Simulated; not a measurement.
# Ga4ErMo2, r2SCAN +U: a self-consistent calculation at fixed positions

Program: an electronic-structure code (development build), plane waves with its own PAW datasets. The cell is a known structure type with other elements put in, then strained and with its atoms displaced. It was generated, and needn't be a real material.

## Input

Lengths are in Å, energies in eV and positions fractional. Keys for the starting density, mixing and convergence are left out.

```yaml
crystal:
  lattice:
    - [-0.034525, -0.032988, 5.435369]
    - [3.32992, -3.394483, 2.716718]
    - [3.391455, 3.421492, -2.76013]
  atoms:
    - { symbol: Ga, position: [0.335461, 0.981532, 0.602195] }
    - { symbol: Ga, position: [0.300428, 0.360948, 0.984918] }
    - { symbol: Ga, position: [0.755705, 0.971606, 0.418235] }
    - { symbol: Ga, position: [0.674213, 0.582274, 0.938786] }
    - { symbol: Er, position: [0.980794, 0.009634, 0.008804] }
    - { symbol: Mo, position: [0.742929, 0.522942, 0.515919] }
    - { symbol: Mo, position: [0.261125, 0.527704, 0.509466] }
kpoints:
  mp_grid: { grid: [4, 4, 4], shift: [0.0, 0.5, 0.5] }
magnetization:
  spin_polarized: true
scf:
  occupations: { method: fermi_dirac }
hamiltonian:
  pseudopotentials: { kind: paw }
  xc: r2scan
  hubbard:
    projectors: all-electron-ortho-atomic
    sites: [{ species: Er, l: f, u_eff: 4.31 }]
basis:
  ecutwfc: 500
```

## Result

- Free energy: -37196.8843 eV per cell, -5313.8406 eV per atom (its zero depends on the PAW datasets)
- Energy extrapolated to zero smearing: -37196.8352 eV per cell
- Valence electrons: 102
- k-points at the start of the run: 32
- Spin: collinear
- Total spin moment of the cell: about 3.0 μB

Electrons near each atom are the smooth valence density's integral over a sphere (radii in Å: Ga 1.40, Er 1.40, Mo 1.40). The spheres may overlap, only waves up to 11 Å⁻¹ are summed, and the values aren't ionic charges. The spin moments are the program's own, from other spheres that don't overlap.

| Atom | Electrons | Spin moment, μB |
|---|---|---|
| Ga 1 | 12.40 | 0.00 |
| Ga 2 | 12.15 | 0.00 |
| Ga 3 | 12.22 | 0.00 |
| Ga 4 | 12.43 | 0.00 |
| Er 5 | 19.80 | 3.05 |
| Mo 6 | 12.72 | -0.04 |
| Mo 7 | 12.75 | -0.04 |

Eigenvalues of the Hubbard occupation matrices (spin up; spin down):

- Er 5 4f: 1.00 1.00 1.00 1.00 1.00 1.00 1.00; 0.00 0.00 0.01 1.00 1.00 1.00 1.00

Long-wave Fourier components of the smooth valence density, as its integral over the cell times exp(-iG·r), in electrons:

| h k l | d, Å | Re | Im |
|---|---|---|---|
| 0 0 1 | 4.793 | -0.99 | 7.16 |
| 0 1 0 | 4.755 | 1.62 | 2.63 |
| 1 1 -1 | 4.266 | -0.07 | 2.50 |
| 1 0 -1 | 4.253 | 6.71 | 5.50 |
| 1 0 0 | 4.216 | 2.71 | 2.92 |
| 1 1 0 | 4.200 | 6.77 | 0.03 |
| 0 1 -1 | 3.391 | 3.63 | -4.17 |
| 0 1 1 | 3.360 | 1.12 | -14.0 |
| 2 1 -1 | 2.717 | 32.7 | 0.17 |
| 1 1 -2 | 2.670 | 18.3 | 4.19 |
| 1 0 -2 | 2.659 | 22.9 | 1.37 |
| 1 2 -1 | 2.644 | 25.1 | 3.07 |
| 1 -1 -1 | 2.634 | 19.1 | 0.44 |
| 1 -1 0 | 2.633 | 24.9 | 2.50 |

This state isn't known to be the ground state. An open f shell has many self-consistent states, and a run often ends in a higher one.
